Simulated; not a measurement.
# La2Pd2K2O6, r2SCAN: a self-consistent calculation at fixed positions

Program: an electronic-structure code (development build), plane waves with its own PAW datasets. The cell is a slab in vacuum. It was generated, and needn't be a real material.

## Input

Lengths are in Å, energies in eV and positions fractional. Keys for the starting density, mixing and convergence are left out.

```yaml
crystal:
  lattice:
    - [7.048334, 0.0, 0.0]
    - [1.936381, 7.238127, 0.0]
    - [0.0, 0.0, 20.28007387]
  atoms:
    - { symbol: La, position: [0.286712, 0.91999, 0.42166501] }
    - { symbol: La, position: [0.568943, 0.098748, 0.55533801] }
    - { symbol: Pd, position: [0.93985, 0.241528, 0.49036262] }
    - { symbol: Pd, position: [0.914711, 0.787137, 0.48563049] }
    - { symbol: K, position: [0.598134, 0.585829, 0.55968621] }
    - { symbol: K, position: [0.27369, 0.445192, 0.41913062] }
    - { symbol: O, position: [0.604848, 0.879748, 0.45443163] }
    - { symbol: O, position: [0.226912, 0.164839, 0.51744732] }
    - { symbol: O, position: [0.829221, 0.830745, 0.57339768] }
    - { symbol: O, position: [0.862114, 0.235453, 0.58086938] }
    - { symbol: O, position: [0.195499, 0.741357, 0.51438955] }
    - { symbol: O, position: [0.660252, 0.297383, 0.46380371] }
kpoints:
  mp_grid: { grid: [3, 3, 1], shift: [0.5, 0.0, 0.0] }
magnetization:
  spin_polarized: false
scf:
  occupations: { method: fermi_dirac }
  lower_state_search: "off"
hamiltonian:
  pseudopotentials: { kind: paw }
  xc: r2scan
efield:
  axis: 3
  dipole_correction: true
basis:
  ecutwfc: 500
```

## Result

- Free energy: -32995.5982 eV per cell, -2749.6332 eV per atom (its zero depends on the PAW datasets)
- Energy extrapolated to zero smearing: -32995.4935 eV per cell
- Valence electrons: 112
- k-points at the start of the run: 5
- Spin: not polarised

Electrons near each atom are the smooth valence density's integral over a sphere (radii in Å: La 1.40, Pd 1.40, K 1.40, O 0.95). The spheres may overlap, only waves up to 11 Å⁻¹ are summed, and the values aren't ionic charges.

| Atom | Electrons |
|---|---|
| La 1 | 8.21 |
| La 2 | 8.15 |
| Pd 3 | 17.51 |
| Pd 4 | 17.45 |
| K 5 | 7.84 |
| K 6 | 7.83 |
| O 7 | 5.59 |
| O 8 | 5.58 |
| O 9 | 5.60 |
| O 10 | 5.53 |
| O 11 | 5.53 |
| O 12 | 5.56 |

Long-wave Fourier components of the smooth valence density, as its integral over the cell times exp(-iG·r), in electrons:

| h k l | d, Å | Re | Im |
|---|---|---|---|
| 0 0 1 | 20.280 | -105 | -1.26 |
| 0 0 2 | 10.140 | 86.6 | 2.02 |
| 0 1 0 | 7.238 | 14.1 | -1.41 |
| 0 1 1 | 6.817 | -11.6 | 1.91 |
| 0 1 -1 | 6.817 | -15.1 | 0.86 |
| 1 0 0 | 6.809 | 14.1 | 13.6 |
| 0 0 3 | 6.760 | -61.9 | -2.37 |
| 1 0 1 | 6.455 | -24.7 | -13.4 |
| 1 0 -1 | 6.455 | -4.51 | -13.6 |
| 0 1 2 | 5.891 | 8.70 | -2.15 |
| 0 1 -2 | 5.891 | 14.3 | -0.46 |
| 1 1 0 | 5.757 | 4.03 | 1.54 |
| 1 0 2 | 5.653 | 32.3 | 13.1 |
| 1 0 -2 | 5.653 | -0.40 | 12.6 |

This state isn't known to be the ground state.
